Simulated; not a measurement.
# PdBr6Rb2, PBE with spin-orbit coupling: a self-consistent calculation at fixed positions

Program: an electronic-structure code (development build), plane waves with its own PAW datasets. The cell is a known structure type with other elements put in, at an estimated volume. It was generated, and needn't be a real material.

## Input

Lengths are in Å, energies in eV and positions fractional. Keys for the starting density, mixing and convergence are left out.

```yaml
crystal:
  lattice:
    - [0.0, 5.158506, 5.158506]
    - [5.158506, 0.0, 5.158506]
    - [5.158506, 5.158506, 0.0]
  atoms:
    - { symbol: Pd, position: [0.0, 0.0, 0.0] }
    - { symbol: Br, position: [0.79, 0.21, 0.21] }
    - { symbol: Br, position: [0.21, 0.79, 0.21] }
    - { symbol: Br, position: [0.21, 0.79, 0.79] }
    - { symbol: Br, position: [0.79, 0.21, 0.79] }
    - { symbol: Br, position: [0.21, 0.21, 0.79] }
    - { symbol: Br, position: [0.79, 0.79, 0.21] }
    - { symbol: Rb, position: [0.25, 0.25, 0.25] }
    - { symbol: Rb, position: [0.75, 0.75, 0.75] }
kpoints:
  mp_grid: { grid: [3, 3, 3], shift: [0.0, 0.0, 0.0] }
magnetization:
  noncollinear: true
  spin_orbit: true
scf:
  occupations: { method: fermi_dirac }
hamiltonian:
  pseudopotentials: { kind: paw_fr }
  xc: pbe
basis:
  ecutwfc: 420
```

## Result

- Free energy: -30215.0092 eV per cell, -3357.2232 eV per atom (its zero depends on the PAW datasets)
- Energy extrapolated to zero smearing: -30215.0091 eV per cell
- Valence electrons: 78
- k-points at the start of the run: 4
- Spin: spinor wavefunctions, with every site's spin moment under 0.01 μB

Electrons near each atom are the smooth valence density's integral over a sphere (radii in Å: Pd 1.40, Br 1.40, Rb 1.40). The spheres may overlap, only waves up to 11 Å⁻¹ are summed, and the values aren't ionic charges.

| Atom | Electrons |
|---|---|
| Pd 1 | 18.97 |
| Br 2 | 6.41 |
| Br 3 | 6.41 |
| Br 4 | 6.41 |
| Br 5 | 6.41 |
| Br 6 | 6.41 |
| Br 7 | 6.41 |
| Rb 8 | 7.45 |
| Rb 9 | 7.45 |

Long-wave Fourier components of the smooth valence density, as its integral over the cell times exp(-iG·r), in electrons:

| h k l | d, Å | Re | Im |
|---|---|---|---|
| 0 0 1 | 5.957 | 24.2 | 0.00 |
| 0 1 0 | 5.957 | 24.2 | 0.00 |
| 1 0 0 | 5.957 | 24.2 | 0.00 |
| 1 1 1 | 5.957 | 24.2 | 0.00 |
| 0 1 1 | 5.159 | 13.6 | 0.00 |
| 1 0 1 | 5.159 | 13.6 | 0.00 |
| 1 1 0 | 5.159 | 13.6 | 0.00 |
| 1 2 1 | 3.648 | 17.4 | 0.00 |
| 2 1 1 | 3.648 | 17.4 | 0.00 |
| 0 1 -1 | 3.648 | 17.4 | 0.00 |
| 1 0 -1 | 3.648 | 17.4 | 0.00 |
| 1 1 2 | 3.648 | 17.4 | 0.00 |
| 1 -1 0 | 3.648 | 17.4 | 0.00 |
| 1 1 -1 | 3.111 | 10.6 | 0.00 |

This state isn't known to be the ground state.
